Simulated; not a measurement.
# W2Mg2, a composed functional: a self-consistent calculation at fixed positions

Program: an electronic-structure code (development build), plane waves with its own PAW datasets. The cell matches entry 9015083 of the Crystallography Open Database, at 0.986 times its volume per atom.

## Input

Lengths are in Å, energies in eV and positions fractional. Keys for the starting density, mixing and convergence are left out.

```yaml
crystal:
  lattice:
    - [4.65859912, 0.0, 0.0]
    - [0.0, 5.63411774, 0.0]
    - [0.02821041, 0.0, 4.897422]
  atoms:
    - { symbol: W, position: [0.0, 0.182, 0.25] }
    - { symbol: W, position: [0.0, 0.818, 0.75] }
    - { symbol: Mg, position: [0.5, 0.68, 0.25] }
    - { symbol: Mg, position: [0.5, 0.32, 0.75] }
kpoints:
  mp_grid: { grid: [4, 3, 4], shift: [0.0, 0.5, 0.5] }
magnetization:
  spin_polarized: false
scf:
  occupations: { method: fermi_dirac, width: 0.0172 }
  lower_state_search: "off"
hamiltonian:
  pseudopotentials: { kind: paw }
  xc: { exchange: b88, correlation: lyp }
basis:
  ecutwfc: 420
```

## Result

- Free energy: -24663.2877 eV per cell, -6165.8219 eV per atom (its zero depends on the PAW datasets)
- Energy extrapolated to zero smearing: -24663.2838 eV per cell
- Valence electrons: 48
- k-points at the start of the run: 16
- Spin: not polarised

Electrons near each atom are the smooth valence density's integral over a sphere (radii in Å: W 1.40, Mg 1.40). The spheres may overlap, only waves up to 11 Å⁻¹ are summed, and the values aren't ionic charges.

| Atom | Electrons |
|---|---|
| W 1 | 11.80 |
| W 2 | 11.80 |
| Mg 3 | 8.67 |
| Mg 4 | 8.67 |

Long-wave Fourier components of the smooth valence density, as its integral over the cell times exp(-iG·r), in electrons:

| h k l | d, Å | Re | Im |
|---|---|---|---|
| 0 1 0 | 5.634 | 2.11 | 0.00 |
| 1 0 0 | 4.659 | 4.26 | 0.00 |
| 0 1 1 | 3.696 | -2.18 | 0.00 |
| 0 1 -1 | 3.696 | 2.18 | 0.00 |
| 1 1 0 | 3.590 | 13.8 | 0.00 |
| 1 -1 0 | 3.590 | 13.8 | 0.00 |
| 1 1 1 | 2.902 | -25.1 | 0.00 |
| 1 -1 1 | 2.902 | 25.1 | 0.00 |
| 1 1 -1 | 2.889 | 25.0 | 0.00 |
| 1 -1 -1 | 2.889 | -25.0 | 0.00 |
| 0 2 0 | 2.817 | -17.3 | 0.00 |
| 0 0 2 | 2.449 | -23.8 | 0.00 |
| 0 2 1 | 2.442 | -18.1 | 0.00 |
| 0 2 -1 | 2.442 | 18.1 | 0.00 |

This state isn't known to be the ground state.
